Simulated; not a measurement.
# Li4Ca2, a composed functional: a self-consistent calculation at fixed positions

Program: an electronic-structure code (development build), plane waves with its own PAW datasets. The cell matches entry 1536964 of the Crystallography Open Database, at 0.986 times its volume per atom.

## Input

Lengths are in Å, energies in eV and positions fractional. Keys for the starting density, mixing and convergence are left out.

```yaml
crystal:
  lattice:
    - [0.0, 4.40673, 4.40673]
    - [4.40673, 0.0, 4.40673]
    - [4.40673, 4.40673, 0.0]
  atoms:
    - { symbol: Li, position: [0.625, 0.625, 0.625] }
    - { symbol: Li, position: [0.125, 0.625, 0.625] }
    - { symbol: Li, position: [0.625, 0.625, 0.125] }
    - { symbol: Li, position: [0.625, 0.125, 0.625] }
    - { symbol: Ca, position: [0.0, 0.0, 0.0] }
    - { symbol: Ca, position: [0.25, 0.25, 0.25] }
kpoints:
  mp_grid: { grid: [4, 4, 4], shift: [0.0, 0.0, 0.0] }
magnetization:
  spin_polarized: false
scf:
  occupations: { method: fermi_dirac }
  lower_state_search: "off"
hamiltonian:
  pseudopotentials: { kind: paw }
  xc: { exchange: slater, correlation: lyp }
basis:
  ecutwfc: 420
```

## Result

- Free energy: -4301.0432 eV per cell, -716.8405 eV per atom (its zero depends on the PAW datasets)
- Energy extrapolated to zero smearing: -4300.9524 eV per cell
- Valence electrons: 32
- k-points at the start of the run: 8
- Spin: not polarised

Electrons near each atom are the smooth valence density's integral over a sphere (radii in Å: Li 1.40, Ca 1.40). The spheres may overlap, only waves up to 11 Å⁻¹ are summed, and the values aren't ionic charges.

| Atom | Electrons |
|---|---|
| Li 1 | 2.48 |
| Li 2 | 2.48 |
| Li 3 | 2.48 |
| Li 4 | 2.48 |
| Ca 5 | 8.33 |
| Ca 6 | 8.33 |

Long-wave Fourier components of the smooth valence density, as its integral over the cell times exp(-iG·r), in electrons:

| h k l | d, Å | Re | Im |
|---|---|---|---|
| 0 0 1 | 5.088 | 4.32 | -4.32 |
| 0 1 0 | 5.088 | 4.32 | -4.32 |
| 1 0 0 | 5.088 | 4.32 | -4.32 |
| 1 1 1 | 5.088 | 4.32 | 4.32 |
| 0 1 -1 | 3.116 | 11.4 | 0.00 |
| 1 0 -1 | 3.116 | 11.4 | 0.00 |
| 1 1 2 | 3.116 | 11.4 | 0.00 |
| 1 2 1 | 3.116 | 11.4 | 0.00 |
| 1 -1 0 | 3.116 | 11.4 | 0.00 |
| 2 1 1 | 3.116 | 11.4 | 0.00 |
| 0 1 2 | 2.657 | 7.40 | 7.40 |
| 0 2 1 | 2.657 | 7.40 | 7.40 |
| 1 0 2 | 2.657 | 7.40 | 7.40 |
| 1 1 -1 | 2.657 | 7.40 | -7.40 |

This state isn't known to be the ground state.
